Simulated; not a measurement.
# Cu2F8Na4, a composed functional: a self-consistent calculation at fixed positions

Program: an electronic-structure code (development build), plane waves with its own PAW datasets. The cell is a slab in vacuum. It was generated, and needn't be a real material.

## Input

Lengths are in Å, energies in eV and positions fractional. Keys for the starting density, mixing and convergence are left out.

```yaml
crystal:
  lattice:
    - [5.741218, 0.0, 0.0]
    - [-0.144606, 10.237996, 0.0]
    - [0.0, 0.0, 17.044848]
  atoms:
    - { symbol: Cu, position: [0.993486, 0.01753, 0.036634], spin: 1.0 }
    - { symbol: Cu, position: [0.486167, 0.564626, 0.122019], spin: 1.0 }
    - { symbol: F, position: [0.288202, 0.581435, 0.033674] }
    - { symbol: F, position: [0.195679, 0.109522, 0.107357] }
    - { symbol: F, position: [0.741848, 0.468948, 0.03748] }
    - { symbol: F, position: [0.764914, 0.042176, 0.147616] }
    - { symbol: Na, position: [0.402419, 0.921867, 0.161949] }
    - { symbol: Na, position: [0.055563, 0.353129, 0.063704] }
    - { symbol: Na, position: [0.570104, 0.223472, 0.081815] }
    - { symbol: Na, position: [0.945138, 0.674682, 0.003661] }
    - { symbol: F, position: [0.132337, 0.854638, 0.062171] }
    - { symbol: F, position: [0.351746, 0.392684, 0.161819] }
    - { symbol: F, position: [0.84244, 0.282141, 0.182881] }
    - { symbol: F, position: [0.618914, 0.727008, 0.096359] }
kpoints:
  mp_grid: { grid: [3, 2, 1], shift: [0.5, 0.5, 0.0] }
magnetization:
  spin_polarized: true
scf:
  occupations: { method: gaussian, width: 0.0426 }
hamiltonian:
  pseudopotentials: { kind: paw }
  xc: { exchange: slater, correlation: lda }
basis:
  ecutwfc: 420
```

## Result

- Free energy: -25326.1229 eV per cell, -1809.0088 eV per atom (its zero depends on the PAW datasets)
- Energy extrapolated to zero smearing: -25326.1135 eV per cell
- Valence electrons: 130
- k-points at the start of the run: 3
- Spin: collinear
- Total spin moment of the cell: about 2.0 μB

Electrons near each atom are the smooth valence density's integral over a sphere (radii in Å: Cu 1.40, F 0.96, Na 1.40). The spheres may overlap, only waves up to 11 Å⁻¹ are summed, and the values aren't ionic charges. The spin moments are the program's own, from other spheres that don't overlap.

| Atom | Electrons | Spin moment, μB |
|---|---|---|
| Cu 1 | 18.44 | 0.29 |
| Cu 2 | 18.58 | 0.62 |
| F 3 | 6.64 | 0.13 |
| F 4 | 6.63 | 0.05 |
| F 5 | 6.63 | 0.03 |
| F 6 | 6.55 | 0.13 |
| Na 7 | 8.16 | 0.00 |
| Na 8 | 8.24 | 0.00 |
| Na 9 | 8.20 | 0.00 |
| Na 10 | 8.22 | 0.00 |
| F 11 | 6.64 | 0.05 |
| F 12 | 6.59 | 0.10 |
| F 13 | 6.48 | 0.41 |
| F 14 | 6.63 | 0.09 |

Long-wave Fourier components of the smooth valence density, as the integral over the cell of the density times exp(-iG·r), in electrons:

| h k l | d, Å | Re | Im |
|---|---|---|---|
| 0 0 1 | 17.045 | 103 | -65.1 |
| 0 1 0 | 10.238 | -3.29 | -1.50 |
| 0 1 1 | 8.777 | -9.16 | 4.16 |
| 0 1 -1 | 8.777 | 3.98 | 1.14 |
| 0 0 2 | 8.522 | 43.4 | -89.6 |
| 0 1 2 | 6.550 | -6.25 | 11.9 |
| 0 1 -2 | 6.550 | 4.70 | 7.51 |
| 1 0 0 | 5.741 | 1.62 | -1.56 |
| 0 0 3 | 5.682 | -5.81 | -68.6 |
| 1 0 1 | 5.440 | 7.64 | 11.4 |
| 1 0 -1 | 5.440 | 9.84 | -15.0 |
| 0 2 0 | 5.119 | 22.5 | -10.1 |
| 1 -1 0 | 5.038 | 22.2 | 7.60 |
| 1 1 0 | 4.977 | 32.7 | -9.36 |

This state isn't known to be the ground state.
